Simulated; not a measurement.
# Cu4F8, r2SCAN +U: a self-consistent calculation at fixed positions

Program: an electronic-structure code (development build), plane waves with its own PAW datasets. The cell matches entry 1533167 of the Crystallography Open Database, at 1.015 times its volume per atom.

## Input

Lengths are in Å, energies in eV and positions fractional. Keys for the starting density, mixing and convergence are left out.

```yaml
crystal:
  lattice:
    - [3.32507635, 0.0, 0.0]
    - [0.0, 4.5911979, 0.0]
    - [-5.56781975, 0.0, 9.22624782]
  atoms:
    - { symbol: Cu, position: [0.0, 0.0, 0.0] }
    - { symbol: Cu, position: [0.0, 0.0, 0.5] }
    - { symbol: Cu, position: [0.0, 0.5, 0.25] }
    - { symbol: Cu, position: [0.0, 0.5, 0.75] }
    - { symbol: F, position: [0.2558, 0.2968, 0.14755] }
    - { symbol: F, position: [0.2558, 0.2968, 0.64755] }
    - { symbol: F, position: [0.7442, 0.7968, 0.10245] }
    - { symbol: F, position: [0.7442, 0.7968, 0.60245] }
    - { symbol: F, position: [0.7442, 0.7032, 0.35245] }
    - { symbol: F, position: [0.7442, 0.7032, 0.85245] }
    - { symbol: F, position: [0.2558, 0.2032, 0.39755] }
    - { symbol: F, position: [0.2558, 0.2032, 0.89755] }
kpoints:
  mp_grid: { grid: [6, 4, 2], shift: [0.0, 0.0, 0.5] }
magnetization:
  spin_polarized: true
scf:
  occupations: { method: gaussian, width: 0.1095 }
hamiltonian:
  pseudopotentials: { kind: paw }
  xc: r2scan
  hubbard:
    projectors: all-electron-ortho-atomic
    sites: [{ species: Cu, l: d, u_eff: 6.21 }]
basis:
  ecutwfc: 500
```

## Result

- Free energy: -32998.9507 eV per cell, -2749.9126 eV per atom (its zero depends on the PAW datasets)
- Energy extrapolated to zero smearing: -32998.9507 eV per cell
- Valence electrons: 132
- k-points at the start of the run: 24 (the crystal's symmetry wasn't imposed)
- Spin: collinear
- Total spin moment of the cell: about 0.0 μB

Electrons near each atom are the smooth valence density's integral over a sphere (radii in Å: Cu 1.40, F 0.96). The spheres may overlap, only waves up to 11 Å⁻¹ are summed, and the values aren't ionic charges. The spin moments are the program's own, from other spheres that don't overlap.

| Atom | Electrons | Spin moment, μB |
|---|---|---|
| Cu 1 | 18.69 | -0.84 |
| Cu 2 | 18.69 | -0.84 |
| Cu 3 | 18.69 | 0.84 |
| Cu 4 | 18.69 | 0.84 |
| F 5 | 6.76 | 0.00 |
| F 6 | 6.76 | 0.00 |
| F 7 | 6.76 | 0.00 |
| F 8 | 6.76 | 0.00 |
| F 9 | 6.76 | 0.00 |
| F 10 | 6.76 | 0.00 |
| F 11 | 6.76 | 0.00 |
| F 12 | 6.76 | 0.00 |

Long-wave Fourier components of the smooth valence density, as its integral over the cell times exp(-iG·r), in electrons:

| h k l | d, Å | Re | Im |
|---|---|---|---|
| 0 1 2 | 3.254 | 62.8 | 0.00 |
| 0 1 -2 | 3.254 | 62.8 | 0.00 |
| 1 0 0 | 2.847 | 54.4 | 0.00 |
| 1 1 -2 | 2.681 | 42.9 | 0.00 |
| 1 -1 -2 | 2.681 | 42.9 | 0.00 |
| 1 0 -4 | 2.548 | 33.1 | 0.00 |
| 1 1 0 | 2.420 | -36.4 | 0.00 |
| 1 -1 0 | 2.420 | 36.4 | 0.00 |
| 0 0 4 | 2.307 | 19.3 | 0.00 |
| 0 2 0 | 2.296 | 19.7 | 0.00 |
| 1 1 -4 | 2.228 | 29.5 | 0.00 |
| 1 -1 -4 | 2.228 | -29.5 | 0.00 |
| 0 1 4 | 2.061 | 17.2 | 0.00 |
| 0 1 -4 | 2.061 | -17.2 | 0.00 |

This state isn't known to be the ground state.
